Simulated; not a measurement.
# SrCrO3, HSE06: a self-consistent calculation at fixed positions

Program: an electronic-structure code (development build), plane waves with its own PAW datasets. The cell is a known structure type with other elements put in, at an estimated volume. It was generated, and needn't be a real material.

## Input

Lengths are in Å, energies in eV and positions fractional. Keys for the starting density, mixing and convergence are left out.

```yaml
crystal:
  lattice:
    - [4.04060138, 0.0, 0.0]
    - [0.0, 4.04060138, 0.0]
    - [0.0, 0.0, 4.04060138]
  atoms:
    - { symbol: Sr, position: [0.0, 0.0, 0.0] }
    - { symbol: Cr, position: [0.5, 0.5, 0.5], spin: 3.0 }
    - { symbol: O, position: [0.0, 0.0, 0.5] }
    - { symbol: O, position: [0.5, 0.0, 0.0] }
    - { symbol: O, position: [0.0, 0.5, 0.0] }
kpoints:
  mp_grid: { grid: [5, 5, 5], shift: [0, 0, 0] }
magnetization:
  spin_polarized: true
scf:
  occupations: { method: fermi_dirac }
hamiltonian:
  pseudopotentials: { kind: paw }
  xc: hse06
basis:
  ecutwfc: 420
```

## Result

- Free energy: -8616.3608 eV per cell, -1723.2722 eV per atom (its zero depends on the PAW datasets)
- Energy extrapolated to zero smearing: -8616.3504 eV per cell
- Valence electrons: 42
- k-points at the start of the run: 10
- Spin: collinear
- Total spin moment of the cell: about 2.3 μB

Electrons near each atom are the smooth valence density's integral over a sphere (radii in Å: Sr 1.40, Cr 1.40, O 0.95). The spheres may overlap, only waves up to 11 Å⁻¹ are summed, and the values aren't ionic charges. The spin moments are the program's own, from other spheres that don't overlap.

| Atom | Electrons | Spin moment, μB |
|---|---|---|
| Sr 1 | 9.41 | -0.25 |
| Cr 2 | 12.28 | 3.82 |
| O 3 | 5.65 | -0.54 |
| O 4 | 5.65 | -0.54 |
| O 5 | 5.63 | -0.38 |

Long-wave Fourier components of the smooth valence density, as its integral over the cell times exp(-iG·r), in electrons:

| h k l | d, Å | Re | Im |
|---|---|---|---|
| 0 0 1 | 4.041 | 0.81 | 0.00 |
| 0 1 0 | 4.041 | 0.82 | 0.00 |
| 1 0 0 | 4.041 | 0.81 | 0.00 |
| 0 1 1 | 2.857 | 9.06 | 0.00 |
| 0 1 -1 | 2.857 | 8.96 | 0.00 |
| 1 0 1 | 2.857 | 8.89 | 0.00 |
| 1 0 -1 | 2.857 | 9.03 | 0.00 |
| 1 1 0 | 2.857 | 8.96 | 0.00 |
| 1 -1 0 | 2.857 | 9.06 | 0.00 |
| 1 1 1 | 2.333 | -15.4 | 0.00 |
| 1 1 -1 | 2.333 | -15.4 | 0.00 |
| 1 -1 1 | 2.333 | -15.4 | 0.00 |
| 1 -1 -1 | 2.333 | -15.6 | 0.00 |
| 0 0 2 | 2.020 | 18.4 | 0.00 |

This state isn't known to be the ground state. A hybrid can settle in a wrong state on a partly filled d or f shell, so these values are doubtful.
